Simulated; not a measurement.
# Sr2Ni4P8C, r2SCAN: a self-consistent calculation at fixed positions

Program: an electronic-structure code (development build), plane waves with its own PAW datasets. The cell is a crystal's, with a point defect. It was generated, and needn't be a real material.

## Input

Lengths are in Å, energies in eV and positions fractional. Keys for the starting density, mixing and convergence are left out.

```yaml
crystal:
  lattice:
    - [-5.222683, 0.059973, -0.073325]
    - [2.745185, -0.06088, 9.582731]
    - [2.556137, 4.921843, 0.021083]
  atoms:
    - { symbol: Sr, position: [0.69335, 0.248733, 0.244788] }
    - { symbol: Sr, position: [0.364217, 0.760306, 0.702059] }
    - { symbol: Ni, position: [0.012754, 0.995698, 0.260438] }
    - { symbol: Ni, position: [0.285294, 0.502366, 0.263969] }
    - { symbol: Ni, position: [0.952977, 0.964718, 0.724449] }
    - { symbol: Ni, position: [0.761491, 0.499157, 0.701798] }
    - { symbol: P, position: [0.331072, 0.156337, 0.653567] }
    - { symbol: P, position: [0.813196, 0.161803, 0.883254] }
    - { symbol: P, position: [0.085234, 0.402295, 0.85636] }
    - { symbol: P, position: [0.30495, 0.389991, 0.606363] }
    - { symbol: P, position: [0.638776, 0.84974, 0.381275] }
    - { symbol: P, position: [0.173664, 0.857799, 0.144983] }
    - { symbol: P, position: [0.955261, 0.642917, 0.097979] }
    - { symbol: P, position: [0.687686, 0.628876, 0.374615] }
    - { symbol: C, position: [0.556079, 0.00479, 0.10101] }
kpoints:
  mp_grid: { grid: [4, 2, 4], shift: [0.0, 0.0, 0.0] }
magnetization:
  spin_polarized: false
scf:
  occupations: { method: fermi_dirac }
  lower_state_search: "off"
hamiltonian:
  pseudopotentials: { kind: paw }
  xc: r2scan
total_charge: 1
basis:
  ecutwfc: 500
```

## Result

- Free energy: -36828.5808 eV per cell, -2455.2387 eV per atom (its zero depends on the PAW datasets)
- Energy extrapolated to zero smearing: -36828.4663 eV per cell
- Valence electrons: 135
- k-points at the start of the run: 20
- Spin: not polarised

Electrons near each atom are the smooth valence density's integral over a sphere (radii in Å: Sr 1.40, Ni 1.38, P 1.39, C 1.06). The spheres may overlap, only waves up to 11 Å⁻¹ are summed, and the values aren't ionic charges.

| Atom | Electrons |
|---|---|
| Sr 1 | 8.15 |
| Sr 2 | 8.08 |
| Ni 3 | 17.88 |
| Ni 4 | 18.49 |
| Ni 5 | 17.80 |
| Ni 6 | 18.50 |
| P 7 | 4.57 |
| P 8 | 4.60 |
| P 9 | 5.11 |
| P 10 | 5.14 |
| P 11 | 5.26 |
| P 12 | 5.24 |
| P 13 | 4.74 |
| P 14 | 5.29 |
| C 15 | 3.52 |

Long-wave Fourier components of the smooth valence density, as its integral over the cell times exp(-iG·r), in electrons:

| h k l | d, Å | Re | Im |
|---|---|---|---|
| 0 1 0 | 9.543 | 1.27 | 5.22 |
| 0 0 1 | 4.951 | -9.18 | -2.63 |
| 0 2 0 | 4.772 | 48.0 | 8.18 |
| 1 -1 0 | 4.557 | 21.0 | 2.30 |
| 1 0 0 | 4.499 | 21.3 | 5.04 |
| 1 -1 -1 | 4.471 | -30.5 | 2.98 |
| 1 0 -1 | 4.428 | 24.3 | -5.17 |
| 0 1 -1 | 4.405 | 7.85 | -0.46 |
| 0 1 1 | 4.384 | 2.64 | -5.32 |
| 1 -2 0 | 3.811 | 23.6 | -5.14 |
| 1 -2 -1 | 3.753 | 24.8 | -11.9 |
| 1 1 0 | 3.711 | 30.5 | 6.16 |
| 1 1 -1 | 3.677 | -25.6 | 12.9 |
| 0 2 -1 | 3.446 | 1.13 | -0.02 |

This state isn't known to be the ground state.
